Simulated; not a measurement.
# Hf3ErBi, r2SCAN: a self-consistent calculation at fixed positions

Program: an electronic-structure code (development build), plane waves with its own PAW datasets. The cell is a crystal's, with a point defect. It was generated, and needn't be a real material.

## Input

Lengths are in Å, energies in eV and positions fractional. Keys for the starting density, mixing and convergence are left out.

```yaml
crystal:
  lattice:
    - [4.859754, 0.091615, 0.017895]
    - [-2.350536, 4.186002, -0.022246]
    - [0.028714, -0.024639, 7.98275]
  atoms:
    - { symbol: Hf, position: [0.305085, 0.604746, 0.674812] }
    - { symbol: Hf, position: [0.699173, 0.316334, 0.368184] }
    - { symbol: Hf, position: [0.973583, 0.013841, 0.511943] }
    - { symbol: Er, position: [0.027514, 0.00694, 0.985619] }
    - { symbol: Bi, position: [0.351359, 0.665968, 0.235395] }
kpoints:
  mp_grid: { grid: [4, 4, 3], shift: [0.5, 0.5, 0.5] }
magnetization:
  spin_polarized: false
scf:
  occupations: { method: fermi_dirac, width: 0.1476 }
  lower_state_search: standard
hamiltonian:
  pseudopotentials: { kind: paw }
  xc: r2scan
basis:
  ecutwfc: 500
```

## Result

- Free energy: -71704.0347 eV per cell, -14340.8069 eV per atom (its zero depends on the PAW datasets)
- Energy extrapolated to zero smearing: -71703.5064 eV per cell
- Valence electrons: 115
- k-points at the start of the run: 24
- Spin: not polarised

Electrons near each atom are the smooth valence density's integral over a sphere (radii in Å: Hf 1.40, Er 1.40, Bi 1.40). The spheres may overlap, only waves up to 11 Å⁻¹ are summed, and the values aren't ionic charges.

| Atom | Electrons |
|---|---|
| Hf 1 | 23.72 |
| Hf 2 | 23.95 |
| Hf 3 | 24.05 |
| Er 4 | 19.83 |
| Bi 5 | 12.97 |

Long-wave Fourier components of the smooth valence density, as its integral over the cell times exp(-iG·r), in electrons:

| h k l | d, Å | Re | Im |
|---|---|---|---|
| 0 0 1 | 7.982 | -30.3 | -6.02 |
| 1 0 0 | 4.282 | 17.8 | -7.81 |
| 0 1 0 | 4.229 | 7.86 | 0.13 |
| 1 -1 0 | 4.145 | 11.2 | 18.3 |
| 0 0 2 | 3.991 | 13.2 | 1.76 |
| 1 0 1 | 3.779 | 25.8 | -3.71 |
| 1 0 -1 | 3.768 | -19.0 | -18.5 |
| 0 1 -1 | 3.747 | 24.0 | 8.61 |
| 0 1 1 | 3.727 | -6.46 | 8.48 |
| 1 -1 1 | 3.693 | -8.02 | 6.19 |
| 1 -1 -1 | 3.665 | 26.7 | -17.7 |
| 1 0 2 | 2.925 | 9.31 | 14.6 |
| 1 0 -2 | 2.915 | 68.2 | 14.1 |
| 0 1 -2 | 2.912 | 17.9 | -18.1 |

This state isn't known to be the ground state.
